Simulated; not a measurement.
# HgTl2I4, r2SCAN: a self-consistent calculation at fixed positions

Program: an electronic-structure code (development build), plane waves with its own PAW datasets. The cell is a known structure type with other elements put in, then strained and with its atoms displaced. It was generated, and needn't be a real material.

## Input

Lengths are in Å, energies in eV and positions fractional. Keys for the starting density, mixing and convergence are left out.

```yaml
crystal:
  lattice:
    - [6.441951, 0.009906, 0.01613]
    - [0.009906, 6.378068, 0.031463]
    - [0.016276, 0.031748, 6.456228]
  atoms:
    - { symbol: Hg, position: [0.976728, 0.0296, 0.983919] }
    - { symbol: Tl, position: [0.990623, 0.493786, 0.520339] }
    - { symbol: Tl, position: [0.535741, 0.979767, 0.503431] }
    - { symbol: I, position: [0.285133, 0.28444, 0.273139] }
    - { symbol: I, position: [0.266204, 0.738861, 0.695326] }
    - { symbol: I, position: [0.703896, 0.780602, 0.277905] }
    - { symbol: I, position: [0.774222, 0.218563, 0.74523] }
kpoints:
  mp_grid: { grid: [3, 3, 3], shift: [0.0, 0.0, 0.0] }
magnetization:
  spin_polarized: false
scf:
  occupations: { method: fermi_dirac }
  lower_state_search: "off"
hamiltonian:
  pseudopotentials: { kind: paw }
  xc: r2scan
basis:
  ecutwfc: 500
```

## Result

- Free energy: -66850.6994 eV per cell, -9550.0999 eV per atom (its zero depends on the PAW datasets)
- Energy extrapolated to zero smearing: -66850.6410 eV per cell
- Valence electrons: 114
- k-points at the start of the run: 14
- Spin: not polarised

Electrons near each atom are the smooth valence density's integral over a sphere (radii in Å: Hg 1.40, Tl 1.40, I 1.40). The spheres may overlap, only waves up to 11 Å⁻¹ are summed, and the values aren't ionic charges.

| Atom | Electrons |
|---|---|
| Hg 1 | 18.81 |
| Tl 2 | 11.53 |
| Tl 3 | 11.86 |
| I 4 | 15.14 |
| I 5 | 15.24 |
| I 6 | 15.47 |
| I 7 | 15.43 |

Long-wave Fourier components of the smooth valence density, as its integral over the cell times exp(-iG·r), in electrons:

| h k l | d, Å | Re | Im |
|---|---|---|---|
| 0 0 1 | 6.456 | -14.5 | 2.85 |
| 1 0 0 | 6.442 | 11.1 | 5.18 |
| 0 1 0 | 6.378 | 18.9 | -2.01 |
| 1 0 1 | 4.572 | 15.7 | 13.2 |
| 0 1 1 | 4.560 | 16.8 | -5.60 |
| 1 0 -1 | 4.549 | 18.4 | -6.59 |
| 1 1 0 | 4.539 | -1.61 | 3.86 |
| 1 -1 0 | 4.525 | -3.74 | 21.0 |
| 0 1 -1 | 4.515 | 15.1 | -10.8 |
| 1 1 1 | 3.732 | 34.3 | 44.6 |
| 1 -1 -1 | 3.712 | 31.6 | 44.4 |
| 1 -1 1 | 3.700 | 29.4 | -43.7 |
| 1 1 -1 | 3.695 | 26.5 | -46.3 |
| 0 0 2 | 3.228 | -11.6 | -0.22 |

This state isn't known to be the ground state.
